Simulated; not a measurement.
# Sr2Mg2F8Ba4Br4, a composed functional: a self-consistent calculation at fixed positions

Program: an electronic-structure code (development build), plane waves with its own PAW datasets. The cell is a stack of two films. It was generated, and needn't be a real material.

## Input

Lengths are in Å, energies in eV and positions fractional. Keys for the starting density, mixing and convergence are left out.

```yaml
crystal:
  lattice:
    - [5.762373, 0.012098, 0.002054]
    - [0.008502, 4.064245, -0.008359]
    - [0.007099, -0.041103, 20.128375]
  atoms:
    - { symbol: Sr, position: [0.019804, 0.16016, 0.110626] }
    - { symbol: Sr, position: [0.511339, 0.663451, 0.242581] }
    - { symbol: Mg, position: [0.466788, 0.659549, 0.06158] }
    - { symbol: Mg, position: [0.970369, 0.168876, 0.296155] }
    - { symbol: F, position: [0.750554, 0.682261, 0.11619] }
    - { symbol: F, position: [0.238315, 0.171206, 0.239616] }
    - { symbol: F, position: [0.632689, 0.173222, 0.329671] }
    - { symbol: F, position: [0.134019, 0.683153, 0.020572] }
    - { symbol: F, position: [0.273794, 0.671746, 0.144609] }
    - { symbol: F, position: [0.7867, 0.168983, 0.209105] }
    - { symbol: F, position: [0.452523, 0.171439, 0.060524] }
    - { symbol: F, position: [0.95783, 0.655492, 0.295122] }
    - { symbol: Ba, position: [0.716906, 0.782515, 0.452668] }
    - { symbol: Ba, position: [0.201379, 0.766311, 0.606311] }
    - { symbol: Ba, position: [0.691021, 0.787561, 0.757782] }
    - { symbol: Ba, position: [0.195244, 0.776272, 0.908478] }
    - { symbol: Br, position: [0.190243, 0.268093, 0.458456] }
    - { symbol: Br, position: [0.685589, 0.264152, 0.607033] }
    - { symbol: Br, position: [0.185021, 0.272718, 0.762031] }
    - { symbol: Br, position: [0.70857, 0.274741, 0.910866] }
kpoints:
  mp_grid: { grid: [3, 5, 1], shift: [0.0, 0.0, 0.5] }
magnetization:
  spin_polarized: false
scf:
  occupations: { method: fermi_dirac }
  lower_state_search: "off"
hamiltonian:
  pseudopotentials: { kind: paw }
  xc: { exchange: r2scan, correlation: pbe }
basis:
  ecutwfc: 500
```

## Result

- Free energy: -52501.2755 eV per cell, -2625.0638 eV per atom (its zero depends on the PAW datasets)
- Energy extrapolated to zero smearing: -52501.1296 eV per cell
- Valence electrons: 164
- k-points at the start of the run: 8
- Spin: not polarised

Electrons near each atom are the smooth valence density's integral over a sphere (radii in Å: Sr 1.40, Mg 1.40, F 0.96, Ba 1.40, Br 1.40). The spheres may overlap, only waves up to 11 Å⁻¹ are summed, and the values aren't ionic charges.

| Atom | Electrons |
|---|---|
| Sr 1 | 7.97 |
| Sr 2 | 7.95 |
| Mg 3 | 9.48 |
| Mg 4 | 9.54 |
| F 5 | 6.78 |
| F 6 | 6.79 |
| F 7 | 6.74 |
| F 8 | 6.78 |
| F 9 | 6.80 |
| F 10 | 6.79 |
| F 11 | 6.78 |
| F 12 | 6.77 |
| Ba 13 | 7.38 |
| Ba 14 | 7.42 |
| Ba 15 | 7.41 |
| Ba 16 | 7.43 |
| Br 17 | 6.11 |
| Br 18 | 6.12 |
| Br 19 | 6.12 |
| Br 20 | 6.11 |

Long-wave Fourier components of the smooth valence density, as its integral over the cell times exp(-iG·r), in electrons:

| h k l | d, Å | Re | Im |
|---|---|---|---|
| 0 0 1 | 20.128 | 20.1 | -38.2 |
| 0 0 2 | 10.064 | -12.5 | -17.0 |
| 0 0 3 | 6.709 | 2.42 | 0.38 |
| 1 0 0 | 5.762 | 2.20 | -0.58 |
| 1 0 1 | 5.541 | -0.70 | -15.3 |
| 1 0 -1 | 5.539 | -11.1 | -7.67 |
| 0 0 4 | 5.032 | 5.80 | -18.4 |
| 1 0 2 | 5.002 | -17.4 | -2.89 |
| 1 0 -2 | 4.999 | 1.09 | -19.3 |
| 1 0 3 | 4.373 | 1.16 | 10.7 |
| 1 0 -3 | 4.370 | 1.17 | -10.1 |
| 0 1 0 | 4.064 | 1.54 | 3.02 |
| 0 0 5 | 4.026 | -19.0 | -15.8 |
| 0 1 -1 | 3.987 | 1.31 | 13.4 |

This state isn't known to be the ground state.
